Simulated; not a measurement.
# Pt2CdLu2, a composed functional: a self-consistent calculation at fixed positions

Program: an electronic-structure code (development build), plane waves with its own PAW datasets. The cell is a known structure type with other elements put in, then strained and with its atoms displaced. It was generated, and needn't be a real material.

## Input

Lengths are in Å, energies in eV and positions fractional. Keys for the starting density, mixing and convergence are left out.

```yaml
crystal:
  lattice:
    - [-2.199903, 2.838793, 4.37016]
    - [4.396596, 0.007926, -0.006713]
    - [2.21022, 2.809779, -4.346297]
  atoms:
    - { symbol: Pt, position: [0.74693, 0.514663, 0.744775] }
    - { symbol: Pt, position: [0.273228, 0.516029, 0.249816] }
    - { symbol: Cd, position: [0.978858, 0.008798, 0.968997] }
    - { symbol: Lu, position: [0.679852, 0.181445, 0.292768] }
    - { symbol: Lu, position: [0.298171, 0.83238, 0.674733] }
kpoints:
  mp_grid: { grid: [4, 5, 4], shift: [0.5, 0.5, 0.0] }
magnetization:
  spin_polarized: false
scf:
  occupations: { method: fermi_dirac, width: 0.1082 }
  lower_state_search: "off"
hamiltonian:
  pseudopotentials: { kind: paw }
  xc: { exchange: r2scan, correlation: pbe }
basis:
  ecutwfc: 500
```

## Result

- Free energy: -62824.8836 eV per cell, -12564.9767 eV per atom (its zero depends on the PAW datasets)
- Energy extrapolated to zero smearing: -62824.8207 eV per cell
- Valence electrons: 106
- k-points at the start of the run: 40
- Spin: not polarised

Electrons near each atom are the smooth valence density's integral over a sphere (radii in Å: Pt 1.40, Cd 1.40, Lu 1.40). The spheres may overlap, only waves up to 11 Å⁻¹ are summed, and the values aren't ionic charges.

| Atom | Electrons |
|---|---|
| Pt 1 | 17.15 |
| Pt 2 | 17.07 |
| Cd 3 | 19.08 |
| Lu 4 | 22.77 |
| Lu 5 | 22.76 |

Long-wave Fourier components of the smooth valence density, as its integral over the cell times exp(-iG·r), in electrons:

| h k l | d, Å | Re | Im |
|---|---|---|---|
| 1 0 0 | 4.758 | -0.97 | 1.33 |
| 0 0 1 | 4.721 | 0.91 | 1.69 |
| 1 0 -1 | 4.355 | 14.4 | -2.29 |
| 1 -1 -1 | 3.930 | -0.68 | -0.43 |
| 0 1 0 | 3.920 | 6.87 | 0.94 |
| 0 1 1 | 3.476 | -21.7 | -0.14 |
| 1 -1 0 | 3.463 | -20.2 | -1.30 |
| 1 0 1 | 2.824 | 24.4 | 10.8 |
| 2 -1 -1 | 2.721 | 41.1 | 3.48 |
| 1 1 0 | 2.720 | 35.6 | 1.23 |
| 1 -1 -2 | 2.713 | 37.1 | -4.85 |
| 0 1 -1 | 2.701 | 33.4 | -6.19 |
| 2 0 -1 | 2.591 | 37.3 | 2.26 |
| 1 0 -2 | 2.573 | 40.2 | -6.90 |

This state isn't known to be the ground state.
